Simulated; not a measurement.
# O8S4Fe4Cl4, PBE +U: a self-consistent calculation at fixed positions

Program: an electronic-structure code (development build), plane waves with its own PAW datasets. The cell is a known structure type with other elements put in, at an estimated volume. It was generated, and needn't be a real material.

## Input

Lengths are in Å, energies in eV and positions fractional. Keys for the starting density, mixing and convergence are left out.

```yaml
crystal:
  lattice:
    - [0.0, 7.41583507, 0.0]
    - [4.84266891, -1.85395926, 0.0]
    - [1.97427292, 0.0, -8.20451445]
  atoms:
    - { symbol: O, position: [0.34075, 0.363, 0.9461], spin: 0.0 }
    - { symbol: O, position: [0.84075, 0.363, 0.9461], spin: 0.0 }
    - { symbol: O, position: [0.15925, 0.637, 0.0539], spin: 0.0 }
    - { symbol: O, position: [0.65925, 0.637, 0.0539], spin: 0.0 }
    - { symbol: S, position: [0.30395, 0.2158, 0.7065], spin: 0.0 }
    - { symbol: S, position: [0.80395, 0.2158, 0.7065], spin: 0.0 }
    - { symbol: S, position: [0.19605, 0.7842, 0.2935], spin: 0.0 }
    - { symbol: S, position: [0.69605, 0.7842, 0.2935], spin: 0.0 }
    - { symbol: Fe, position: [0.0686, 0.2744, 0.9999], spin: 4.0 }
    - { symbol: Fe, position: [0.5686, 0.2744, 0.9999], spin: -4.0 }
    - { symbol: Fe, position: [0.4314, 0.7256, 0.0001], spin: 4.0 }
    - { symbol: Fe, position: [0.9314, 0.7256, 0.0001], spin: -4.0 }
    - { symbol: Cl, position: [0.1677, 0.6708, 0.6245], spin: 0.0 }
    - { symbol: Cl, position: [0.6677, 0.6708, 0.6245], spin: 0.0 }
    - { symbol: Cl, position: [0.3323, 0.3292, 0.3755], spin: 0.0 }
    - { symbol: Cl, position: [0.8323, 0.3292, 0.3755], spin: 0.0 }
    - { symbol: O, position: [0.01265, 0.0506, 0.8367], spin: 0.0 }
    - { symbol: O, position: [0.51265, 0.0506, 0.8367], spin: 0.0 }
    - { symbol: O, position: [0.48735, 0.9494, 0.1633], spin: 0.0 }
    - { symbol: O, position: [0.98735, 0.9494, 0.1633], spin: 0.0 }
kpoints:
  mp_grid: { grid: [3, 4, 3], shift: [0.5, 0.5, 0.0] }
magnetization:
  spin_polarized: true
scf:
  occupations: { method: fermi_dirac, width: 0.0171 }
hamiltonian:
  pseudopotentials: { kind: paw }
  xc: pbe
  hubbard:
    projectors: all-electron-ortho-atomic
    sites: [{ species: Fe, l: d, u_eff: 6.98 }]
basis:
  ecutwfc: 420
```

## Result

- Free energy: -30357.7240 eV per cell, -1517.8862 eV per atom (its zero depends on the PAW datasets)
- Energy extrapolated to zero smearing: -30357.7187 eV per cell
- Valence electrons: 164
- k-points at the start of the run: 18
- Spin: collinear
- Total spin moment of the cell: about 1.9 μB

Electrons near each atom are the smooth valence density's integral over a sphere (radii in Å: O 0.95, S 1.32, Fe 1.40, Cl 1.28). The spheres may overlap, only waves up to 11 Å⁻¹ are summed, and the values aren't ionic charges. The spin moments are the program's own, from other spheres that don't overlap.

| Atom | Electrons | Spin moment, μB |
|---|---|---|
| O 1 | 5.74 | 0.14 |
| O 2 | 5.72 | 0.15 |
| O 3 | 5.74 | 0.14 |
| O 4 | 5.72 | 0.15 |
| S 5 | 4.77 | 0.04 |
| S 6 | 4.77 | -0.14 |
| S 7 | 4.77 | 0.04 |
| S 8 | 4.77 | -0.14 |
| Fe 9 | 16.36 | 3.70 |
| Fe 10 | 16.56 | -3.05 |
| Fe 11 | 16.36 | 3.70 |
| Fe 12 | 16.56 | -3.05 |
| Cl 13 | 6.05 | -0.02 |
| Cl 14 | 6.05 | -0.02 |
| Cl 15 | 6.05 | -0.02 |
| Cl 16 | 6.05 | -0.02 |
| O 17 | 5.65 | 0.11 |
| O 18 | 5.64 | 0.06 |
| O 19 | 5.65 | 0.11 |
| O 20 | 5.64 | 0.06 |

Long-wave Fourier components of the smooth valence density, as its integral over the cell times exp(-iG·r), in electrons:

| h k l | d, Å | Re | Im |
|---|---|---|---|
| 0 0 1 | 8.204 | 70.0 | 0.00 |
| 1 0 0 | 6.900 | 0.00 | 0.08 |
| 1 0 1 | 5.519 | 0.00 | 0.13 |
| 1 0 -1 | 5.071 | 0.00 | 0.11 |
| 1 -1 0 | 4.791 | 0.00 | -0.26 |
| 0 1 0 | 4.708 | -8.58 | 0.00 |
| 0 1 1 | 4.571 | 8.32 | 0.00 |
| 1 -1 -1 | 4.502 | 0.00 | -0.27 |
| 0 0 2 | 4.102 | 45.9 | 0.00 |
| 1 -1 1 | 3.849 | 0.00 | -0.33 |
| 0 1 -1 | 3.725 | -16.2 | 0.00 |
| 1 0 2 | 3.667 | 0.00 | 0.15 |
| 0 1 2 | 3.529 | -4.70 | 0.00 |
| 2 -1 0 | 3.450 | 24.4 | 0.00 |

This state isn't known to be the ground state.
